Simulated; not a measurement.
# Rh2V2, r2SCANh: a self-consistent calculation at fixed positions

Program: an electronic-structure code (development build), plane waves with its own PAW datasets. The cell is a known structure type with other elements put in, at an estimated volume. It was generated, and needn't be a real material.

## Input

Lengths are in Å, energies in eV and positions fractional. Keys for the starting density, mixing and convergence are left out.

```yaml
crystal:
  lattice:
    - [3.72098034, 0.0, 0.0]
    - [0.0, 3.72098034, 0.0]
    - [0.0, 0.0, 3.78934506]
  atoms:
    - { symbol: Rh, position: [0.0, 0.0, 0.0], spin: 1.0 }
    - { symbol: Rh, position: [0.5, 0.5, 0.0], spin: -1.0 }
    - { symbol: V, position: [0.0, 0.5, 0.5], spin: 2.0 }
    - { symbol: V, position: [0.5, 0.0, 0.5], spin: -2.0 }
kpoints:
  mp_grid: { grid: [5, 5, 5], shift: [0, 0, 0] }
magnetization:
  spin_polarized: true
scf:
  occupations: { method: fermi_dirac }
hamiltonian:
  pseudopotentials: { kind: paw }
  xc: r2scanh
basis:
  ecutwfc: 500
```

## Result

- Free energy: -18663.0991 eV per cell, -4665.7748 eV per atom (its zero depends on the PAW datasets)
- Energy extrapolated to zero smearing: -18663.0597 eV per cell
- Valence electrons: 60
- k-points at the start of the run: 27
- Spin: collinear
- Total spin moment of the cell: about 0.0 μB

Electrons near each atom are the smooth valence density's integral over a sphere (radii in Å: Rh 1.40, V 1.40). The spheres may overlap, only waves up to 11 Å⁻¹ are summed, and the values aren't ionic charges. The spin moments are the program's own, from other spheres that don't overlap.

| Atom | Electrons | Spin moment, μB |
|---|---|---|
| Rh 1 | 16.70 | 0.00 |
| Rh 2 | 16.70 | 0.00 |
| V 3 | 12.47 | 1.12 |
| V 4 | 12.47 | -1.12 |

Long-wave Fourier components of the smooth valence density, as its integral over the cell times exp(-iG·r), in electrons:

| h k l | d, Å | Re | Im |
|---|---|---|---|
| 0 0 1 | 3.789 | 5.94 | 0.00 |
| 1 1 0 | 2.631 | 4.06 | 0.00 |
| 1 -1 0 | 2.631 | 4.06 | 0.00 |
| 1 1 1 | 2.161 | 27.2 | 0.00 |
| 1 1 -1 | 2.161 | 27.2 | 0.00 |
| 1 -1 1 | 2.161 | 27.2 | 0.00 |
| 1 -1 -1 | 2.161 | 27.2 | 0.00 |
| 0 0 2 | 1.895 | 22.8 | 0.00 |
| 0 2 0 | 1.861 | 22.0 | 0.00 |
| 2 0 0 | 1.861 | 22.0 | 0.00 |
| 0 2 1 | 1.670 | 0.72 | 0.00 |
| 0 2 -1 | 1.670 | 0.72 | 0.00 |
| 2 0 1 | 1.670 | 0.72 | 0.00 |
| 2 0 -1 | 1.670 | 0.72 | 0.00 |

This state isn't known to be the ground state.
